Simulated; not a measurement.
# RbHgF3, PBEsol: a self-consistent calculation at fixed positions

Program: an electronic-structure code (development build), plane waves with its own PAW datasets. The cell is strained, with displaced atoms. It was generated, and needn't be a real material.

## Input

Lengths are in Å, energies in eV and positions fractional. Keys for the starting density, mixing and convergence are left out.

```yaml
crystal:
  lattice:
    - [4.399396, 0.004418, 0.034914]
    - [0.004418, 4.386541, -0.018286]
    - [0.034914, -0.018286, 4.500297]
  atoms:
    - { symbol: Rb, position: [0.976335, 0.983582, 0.022609] }
    - { symbol: Hg, position: [0.466566, 0.513154, 0.52142] }
    - { symbol: F, position: [0.980175, 0.539553, 0.411325] }
    - { symbol: F, position: [0.42945, 0.038904, 0.518539] }
    - { symbol: F, position: [0.532457, 0.492596, 0.995439] }
kpoints:
  mp_grid: { grid: [4, 4, 4], shift: [0.5, 0.5, 0.5] }
magnetization:
  spin_polarized: false
scf:
  occupations: { method: fermi_dirac, width: 0.0952 }
  lower_state_search: "off"
hamiltonian:
  pseudopotentials: { kind: paw }
  xc: pbesol
basis:
  ecutwfc: 420
```

## Result

- Free energy: -19287.4834 eV per cell, -3857.4967 eV per atom (its zero depends on the PAW datasets)
- Energy extrapolated to zero smearing: -19287.4834 eV per cell
- Valence electrons: 50
- k-points at the start of the run: 32
- Spin: not polarised

Electrons near each atom are the smooth valence density's integral over a sphere (radii in Å: Rb 1.40, Hg 1.40, F 0.96). The spheres may overlap, only waves up to 11 Å⁻¹ are summed, and the values aren't ionic charges.

| Atom | Electrons |
|---|---|
| Rb 1 | 7.46 |
| Hg 2 | 18.57 |
| F 3 | 6.67 |
| F 4 | 6.68 |
| F 5 | 6.66 |

Long-wave Fourier components of the smooth valence density, as the integral over the cell of the density times exp(-iG·r), in electrons:

| h k l | d, Å | Re | Im |
|---|---|---|---|
| 0 0 1 | 4.500 | -15.0 | -1.21 |
| 1 0 0 | 4.399 | -15.0 | -3.02 |
| 0 1 0 | 4.386 | -16.0 | 1.66 |
| 1 0 1 | 3.171 | 12.8 | 0.24 |
| 0 1 -1 | 3.154 | 9.94 | -1.73 |
| 0 1 1 | 3.128 | 11.5 | 0.30 |
| 1 0 -1 | 3.121 | 10.5 | 12.3 |
| 1 1 0 | 3.109 | 11.4 | 1.41 |
| 1 -1 0 | 3.103 | 12.5 | -3.09 |
| 1 -1 1 | 2.575 | 4.61 | 3.57 |
| 1 1 1 | 2.564 | 6.85 | 2.32 |
| 1 1 -1 | 2.552 | 6.04 | -4.04 |
| 1 -1 -1 | 2.534 | 6.45 | -2.56 |
| 0 0 2 | 2.250 | 22.2 | 0.02 |

This state isn't known to be the ground state.
